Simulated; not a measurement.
# W2Cu2O8, PBEsol with spin-orbit coupling: a self-consistent calculation at fixed positions

Program: an electronic-structure code (development build), plane waves with its own PAW datasets. The cell matches entry 4000808 of the Crystallography Open Database, at 0.982 times its volume per atom.

## Input

Lengths are in Å, energies in eV and positions fractional. Keys for the starting density, mixing and convergence are left out.

```yaml
crystal:
  lattice:
    - [4.667092, 0.0, 0.0]
    - [0.713543, 5.753257, 0.0]
    - [-0.202131, -0.114714, 4.84144]
  atoms:
    - { symbol: W, position: [0.02109, 0.17346, 0.25401] }
    - { symbol: W, position: [0.97891, 0.82654, 0.74599] }
    - { symbol: Cu, position: [0.4956, 0.6596, 0.2456] }
    - { symbol: Cu, position: [0.5044, 0.3404, 0.7544] }
    - { symbol: O, position: [0.251, 0.3543, 0.426] }
    - { symbol: O, position: [0.749, 0.6457, 0.574] }
    - { symbol: O, position: [0.217, 0.8825, 0.43] }
    - { symbol: O, position: [0.783, 0.1175, 0.57] }
    - { symbol: O, position: [0.734, 0.3803, 0.096] }
    - { symbol: O, position: [0.266, 0.6197, 0.904] }
    - { symbol: O, position: [0.783, 0.9075, 0.053] }
    - { symbol: O, position: [0.217, 0.0925, 0.947] }
kpoints:
  mp_grid: { grid: [4, 3, 4], shift: [0.5, 0.0, 0.5] }
magnetization:
  noncollinear: true
  spin_orbit: true
scf:
  occupations: { method: fermi_dirac, width: 0.1493 }
hamiltonian:
  pseudopotentials: { kind: paw_fr }
  xc: pbesol
basis:
  ecutwfc: 420
```

## Result

- Free energy: -38225.3993 eV per cell, -3185.4499 eV per atom (its zero depends on the PAW datasets)
- Energy extrapolated to zero smearing: -38225.2236 eV per cell
- Valence electrons: 114
- k-points at the start of the run: 24
- Spin: spinor wavefunctions, with every site's spin moment under 0.01 μB

Electrons near each atom are the smooth valence density's integral over a sphere (radii in Å: W 1.40, Cu 1.40, O 0.95). The spheres may overlap, only waves up to 11 Å⁻¹ are summed, and the values aren't ionic charges.

| Atom | Electrons |
|---|---|
| W 1 | 13.84 |
| W 2 | 13.84 |
| Cu 3 | 18.96 |
| Cu 4 | 18.96 |
| O 5 | 5.77 |
| O 6 | 5.77 |
| O 7 | 5.77 |
| O 8 | 5.77 |
| O 9 | 5.75 |
| O 10 | 5.75 |
| O 11 | 5.77 |
| O 12 | 5.77 |

Long-wave Fourier components of the smooth valence density, as its integral over the cell times exp(-iG·r), in electrons:

| h k l | d, Å | Re | Im |
|---|---|---|---|
| 0 1 0 | 5.752 | -5.61 | 0.00 |
| 0 0 1 | 4.841 | 0.10 | 0.00 |
| 1 0 0 | 4.628 | -9.97 | 0.00 |
| 1 1 0 | 3.842 | 27.8 | 0.00 |
| 0 1 -1 | 3.748 | -8.20 | 0.00 |
| 0 1 1 | 3.661 | 8.24 | 0.00 |
| 1 0 -1 | 3.412 | 0.95 | 0.00 |
| 1 -1 0 | 3.408 | 28.6 | 0.00 |
| 1 0 1 | 3.283 | -4.60 | 0.00 |
| 1 1 -1 | 3.082 | 40.8 | 0.00 |
| 1 1 1 | 2.942 | -34.6 | 0.00 |
| 0 2 0 | 2.876 | -17.2 | 0.00 |
| 1 -1 -1 | 2.806 | -32.5 | 0.00 |
| 1 -1 1 | 2.768 | 31.3 | 0.00 |

A later search on this cell and these settings reached a state 4.3 meV per atom lower, so the state above isn't the ground state.
